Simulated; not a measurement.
# InLu3N, PBE: a self-consistent calculation at fixed positions

Program: an electronic-structure code (development build), plane waves with its own PAW datasets. The cell is strained, with displaced atoms. It was generated, and needn't be a real material.

## Input

Lengths are in Å, energies in eV and positions fractional. Keys for the starting density, mixing and convergence are left out.

```yaml
crystal:
  lattice:
    - [4.736132, -0.023051, -0.066283]
    - [-0.023051, 4.745952, -0.040473]
    - [-0.066283, -0.040473, 4.67114]
  atoms:
    - { symbol: In, position: [0.007178, 0.993925, 0.017127] }
    - { symbol: Lu, position: [0.49196, 0.513613, 0.989558] }
    - { symbol: Lu, position: [0.019146, 0.490588, 0.535434] }
    - { symbol: Lu, position: [0.503438, 0.979726, 0.50772] }
    - { symbol: "N", position: [0.46554, 0.485088, 0.478566] }
kpoints:
  mp_grid: { grid: [4, 4, 4], shift: [0.5, 0.0, 0.5] }
magnetization:
  spin_polarized: false
scf:
  occupations: { method: fermi_dirac }
  lower_state_search: "off"
hamiltonian:
  pseudopotentials: { kind: paw }
  xc: pbe
basis:
  ecutwfc: 420
```

## Result

- Free energy: -50183.4464 eV per cell, -10036.6893 eV per atom (its zero depends on the PAW datasets)
- Energy extrapolated to zero smearing: -50183.4066 eV per cell
- Valence electrons: 93
- k-points at the start of the run: 32
- Spin: not polarised

Electrons near each atom are the smooth valence density's integral over a sphere (radii in Å: In 1.40, Lu 1.40, N 1.02). The spheres may overlap, only waves up to 11 Å⁻¹ are summed, and the values aren't ionic charges.

| Atom | Electrons |
|---|---|
| In 1 | 11.57 |
| Lu 2 | 23.01 |
| Lu 3 | 23.05 |
| Lu 4 | 22.96 |
| N 5 | 4.91 |

Long-wave Fourier components of the smooth valence density, as its integral over the cell times exp(-iG·r), in electrons:

| h k l | d, Å | Re | Im |
|---|---|---|---|
| 0 1 0 | 4.745 | -15.1 | 3.23 |
| 1 0 0 | 4.734 | -15.1 | -4.55 |
| 0 0 1 | 4.669 | -14.5 | 5.35 |
| 1 0 -1 | 3.373 | -6.11 | -0.25 |
| 1 -1 0 | 3.369 | -5.88 | 8.26 |
| 0 1 -1 | 3.357 | -6.46 | 5.69 |
| 1 1 0 | 3.335 | -6.21 | -0.34 |
| 0 1 1 | 3.300 | -6.46 | -3.74 |
| 1 0 1 | 3.278 | -5.36 | 2.77 |
| 1 1 -1 | 2.756 | 52.1 | 3.62 |
| 1 -1 -1 | 2.742 | 52.3 | 0.41 |
| 1 -1 1 | 2.722 | 50.2 | -8.39 |
| 1 1 1 | 2.673 | 51.1 | -5.21 |
| 0 2 0 | 2.373 | 51.7 | 3.88 |

This state isn't known to be the ground state.
